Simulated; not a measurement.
# Mn4Er4, r2SCAN: a self-consistent calculation at fixed positions

Program: an electronic-structure code (development build), plane waves with its own PAW datasets. The cell is a known structure type with other elements put in, at an estimated volume. It was generated, and needn't be a real material.

## Input

Lengths are in Å, energies in eV and positions fractional. Keys for the starting density, mixing and convergence are left out.

```yaml
crystal:
  lattice:
    - [7.12237281, 0.0, 0.0]
    - [0.0, 4.8147965, 0.0]
    - [0.0, 0.0, 5.73397602]
  atoms:
    - { symbol: Mn, position: [0.05, 0.25, 0.635], spin: 4.5 }
    - { symbol: Mn, position: [0.45, 0.75, 0.135], spin: -4.5 }
    - { symbol: Mn, position: [0.55, 0.25, 0.865], spin: 4.5 }
    - { symbol: Mn, position: [0.95, 0.75, 0.365], spin: -4.5 }
    - { symbol: Er, position: [0.18, 0.25, 0.145], spin: 3.0 }
    - { symbol: Er, position: [0.32, 0.75, 0.645], spin: -3.0 }
    - { symbol: Er, position: [0.68, 0.25, 0.355], spin: 3.0 }
    - { symbol: Er, position: [0.82, 0.75, 0.855], spin: -3.0 }
kpoints:
  mp_grid: { grid: [3, 4, 3], shift: [0.5, 0.5, 0.0] }
magnetization:
  spin_polarized: true
scf:
  occupations: { method: fermi_dirac }
hamiltonian:
  pseudopotentials: { kind: paw }
  xc: r2scan
basis:
  ecutwfc: 500
```

## Result

- Free energy: -64014.1693 eV per cell, -8001.7712 eV per atom (its zero depends on the PAW datasets)
- Energy extrapolated to zero smearing: -64013.9917 eV per cell
- Valence electrons: 148
- k-points at the start of the run: 18 (the crystal's symmetry wasn't imposed)
- Spin: collinear
- Total spin moment of the cell: about -1.8 μB

Electrons near each atom are the smooth valence density's integral over a sphere (radii in Å: Mn 1.40, Er 1.40). The spheres may overlap, only waves up to 11 Å⁻¹ are summed, and the values aren't ionic charges. The spin moments are the program's own, from other spheres that don't overlap.

| Atom | Electrons | Spin moment, μB |
|---|---|---|
| Mn 1 | 14.07 | -3.99 |
| Mn 2 | 14.07 | -3.99 |
| Mn 3 | 14.07 | -3.99 |
| Mn 4 | 14.07 | -3.99 |
| Er 5 | 19.79 | 3.15 |
| Er 6 | 19.79 | 3.15 |
| Er 7 | 19.79 | 3.15 |
| Er 8 | 19.79 | 3.15 |

Long-wave Fourier components of the smooth valence density, as its integral over the cell times exp(-iG·r), in electrons:

| h k l | d, Å | Re | Im |
|---|---|---|---|
| 1 0 1 | 4.466 | -13.1 | 0.00 |
| 1 0 -1 | 4.466 | -13.1 | 0.00 |
| 0 1 1 | 3.687 | -16.5 | 0.00 |
| 0 1 -1 | 3.687 | 16.5 | 0.00 |
| 2 0 0 | 3.561 | -3.78 | 0.00 |
| 1 1 1 | 3.275 | -24.7 | 0.00 |
| 1 1 -1 | 3.275 | -24.7 | 0.00 |
| 1 -1 1 | 3.275 | 24.7 | 0.00 |
| 1 -1 -1 | 3.275 | 24.7 | 0.00 |
| 2 0 1 | 3.025 | -16.8 | 0.00 |
| 2 0 -1 | 3.025 | 16.8 | 0.00 |
| 0 0 2 | 2.867 | -18.9 | 0.00 |
| 2 1 0 | 2.863 | -66.2 | 0.00 |
| 2 -1 0 | 2.863 | 66.2 | 0.00 |

This state isn't known to be the ground state. An open f shell has many self-consistent states, and a run often ends in a higher one.
